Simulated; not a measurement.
# Mo4Se8Ge2, a composed functional: a self-consistent calculation at fixed positions

Program: an electronic-structure code (development build), plane waves with its own PAW datasets. The cell is a known structure type with other elements put in, at an estimated volume. It was generated, and needn't be a real material.

## Input

Lengths are in Å, energies in eV and positions fractional. Keys for the starting density, mixing and convergence are left out.

```yaml
crystal:
  lattice:
    - [6.416079, 0.0, 0.0]
    - [0.0, 6.499639, 0.0]
    - [-2.406875, 0.0, 7.35515]
  atoms:
    - { symbol: Mo, position: [0.72384, 0.2231, 0.05514] }
    - { symbol: Mo, position: [0.27616, 0.7231, 0.94486] }
    - { symbol: Mo, position: [0.75544, 0.2138, 0.56422] }
    - { symbol: Mo, position: [0.24456, 0.7138, 0.43578] }
    - { symbol: Se, position: [0.0807, 0.2748, 0.382] }
    - { symbol: Se, position: [0.9193, 0.7748, 0.618] }
    - { symbol: Se, position: [0.0895, 0.2885, 0.9136] }
    - { symbol: Se, position: [0.9105, 0.7885, 0.0864] }
    - { symbol: Se, position: [0.5175, 0.491, 0.2636] }
    - { symbol: Se, position: [0.4825, 0.991, 0.7364] }
    - { symbol: Ge, position: [0.2725, 0.25, 0.1968] }
    - { symbol: Ge, position: [0.7275, 0.75, 0.8032] }
    - { symbol: Se, position: [0.4795, 0.9801, 0.2524] }
    - { symbol: Se, position: [0.5205, 0.4801, 0.7476] }
kpoints:
  mp_grid: { grid: [3, 3, 3], shift: [0.5, 0.5, 0.5] }
magnetization:
  spin_polarized: false
scf:
  occupations: { method: fermi_dirac }
  lower_state_search: "off"
hamiltonian:
  pseudopotentials: { kind: paw }
  xc:
    exchange: { pbe: { weight: 1.0, kappa: 1.113, mu: 0.28 } }
    correlation: { pbe: { weight: 1.0, beta: 0.079 } }
total_charge: -2
basis:
  ecutwfc: 420
```

## Result

- Free energy: -72616.5553 eV per cell, -5186.8968 eV per atom (its zero depends on the PAW datasets)
- Energy extrapolated to zero smearing: -72616.2070 eV per cell
- Valence electrons: 214
- k-points at the start of the run: 10
- Spin: not polarised

Electrons near each atom are the smooth valence density's integral over a sphere (radii in Å: Mo 1.40, Se 1.40, Ge 1.40). The spheres may overlap, only waves up to 11 Å⁻¹ are summed, and the values aren't ionic charges.

| Atom | Electrons |
|---|---|
| Mo 1 | 12.32 |
| Mo 2 | 12.32 |
| Mo 3 | 12.32 |
| Mo 4 | 12.32 |
| Se 5 | 15.28 |
| Se 6 | 15.28 |
| Se 7 | 15.27 |
| Se 8 | 15.27 |
| Se 9 | 15.30 |
| Se 10 | 15.30 |
| Ge 11 | 14.11 |
| Ge 12 | 14.11 |
| Se 13 | 15.32 |
| Se 14 | 15.32 |

Long-wave Fourier components of the smooth valence density, as its integral over the cell times exp(-iG·r), in electrons:

| h k l | d, Å | Re | Im |
|---|---|---|---|
| 0 0 1 | 7.355 | 9.54 | 0.00 |
| 1 0 0 | 6.098 | -14.2 | 0.00 |
| 1 0 -1 | 5.633 | 26.0 | 0.00 |
| 0 1 1 | 4.870 | -23.9 | 0.29 |
| 0 1 -1 | 4.870 | 23.9 | -0.29 |
| 1 1 0 | 4.447 | -7.85 | 7.29 |
| 1 -1 0 | 4.447 | 7.85 | 7.29 |
| 1 1 -1 | 4.257 | -7.78 | 0.82 |
| 1 -1 -1 | 4.257 | 7.78 | 0.82 |
| 1 0 1 | 4.108 | -23.8 | 0.00 |
| 1 0 -2 | 3.699 | 25.0 | 0.00 |
| 0 0 2 | 3.678 | -24.4 | 0.00 |
| 1 1 1 | 3.473 | -9.93 | 0.48 |
| 1 -1 1 | 3.473 | 9.93 | 0.48 |

This state isn't known to be the ground state.
